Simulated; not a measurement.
# Er3B2Sm, PBE: a self-consistent calculation at fixed positions

Program: an electronic-structure code (development build), plane waves with its own PAW datasets. The cell is a known structure type with other elements put in, then strained and with its atoms displaced. It was generated, and needn't be a real material.

## Input

Lengths are in Å, energies in eV and positions fractional. Keys for the starting density, mixing and convergence are left out.

```yaml
crystal:
  lattice:
    - [6.178127, 0.031757, -0.033222]
    - [-3.061561, 5.328575, -0.038676]
    - [-0.01845, -0.035454, 3.416334]
  atoms:
    - { symbol: Er, position: [0.507679, 0.008257, 0.498215] }
    - { symbol: Er, position: [0.496487, 0.484823, 0.490635] }
    - { symbol: Er, position: [0.998907, 0.496134, 0.495014] }
    - { symbol: B, position: [0.331524, 0.661155, 0.010107] }
    - { symbol: B, position: [0.666194, 0.333111, 0.991872] }
    - { symbol: Sm, position: [0.005838, 0.009351, 0.004785] }
kpoints:
  mp_grid: { grid: [4, 4, 5], shift: [0.0, 0.5, 0.5] }
magnetization:
  spin_polarized: false
scf:
  occupations: { method: fermi_dirac }
  lower_state_search: "off"
hamiltonian:
  pseudopotentials: { kind: paw }
  xc: pbe
basis:
  ecutwfc: 420
```

## Result

- Free energy: -44808.5047 eV per cell, -7468.0841 eV per atom (its zero depends on the PAW datasets)
- Energy extrapolated to zero smearing: -44807.5271 eV per cell
- Valence electrons: 88
- k-points at the start of the run: 40
- Spin: not polarised

Electrons near each atom are the smooth valence density's integral over a sphere (radii in Å: Er 1.40, B 1.15, Sm 1.40). The spheres may overlap, only waves up to 11 Å⁻¹ are summed, and the values aren't ionic charges.

| Atom | Electrons |
|---|---|
| Er 1 | 20.34 |
| Er 2 | 20.36 |
| Er 3 | 20.34 |
| B 4 | 2.73 |
| B 5 | 2.83 |
| Sm 6 | 13.75 |

Long-wave Fourier components of the smooth valence density, as its integral over the cell times exp(-iG·r), in electrons:

| h k l | d, Å | Re | Im |
|---|---|---|---|
| 1 0 0 | 5.372 | -8.56 | 0.14 |
| 0 1 0 | 5.343 | -8.62 | -4.06 |
| 1 -1 0 | 5.325 | -8.59 | -0.82 |
| 0 0 1 | 3.416 | -34.0 | -1.92 |
| 1 1 0 | 3.100 | -2.83 | 1.98 |
| 2 -1 0 | 3.089 | -2.78 | 0.12 |
| 1 -2 0 | 3.072 | -2.62 | 1.67 |
| 1 0 -1 | 2.908 | 21.4 | -1.08 |
| 0 1 -1 | 2.905 | 21.1 | 1.03 |
| 1 -1 1 | 2.877 | 21.3 | 0.55 |
| 1 -1 -1 | 2.874 | 21.1 | 1.48 |
| 1 0 1 | 2.857 | 20.8 | -0.45 |
| 0 1 1 | 2.851 | 20.8 | 2.77 |
| 2 0 0 | 2.686 | 46.8 | -1.13 |

This state isn't known to be the ground state.
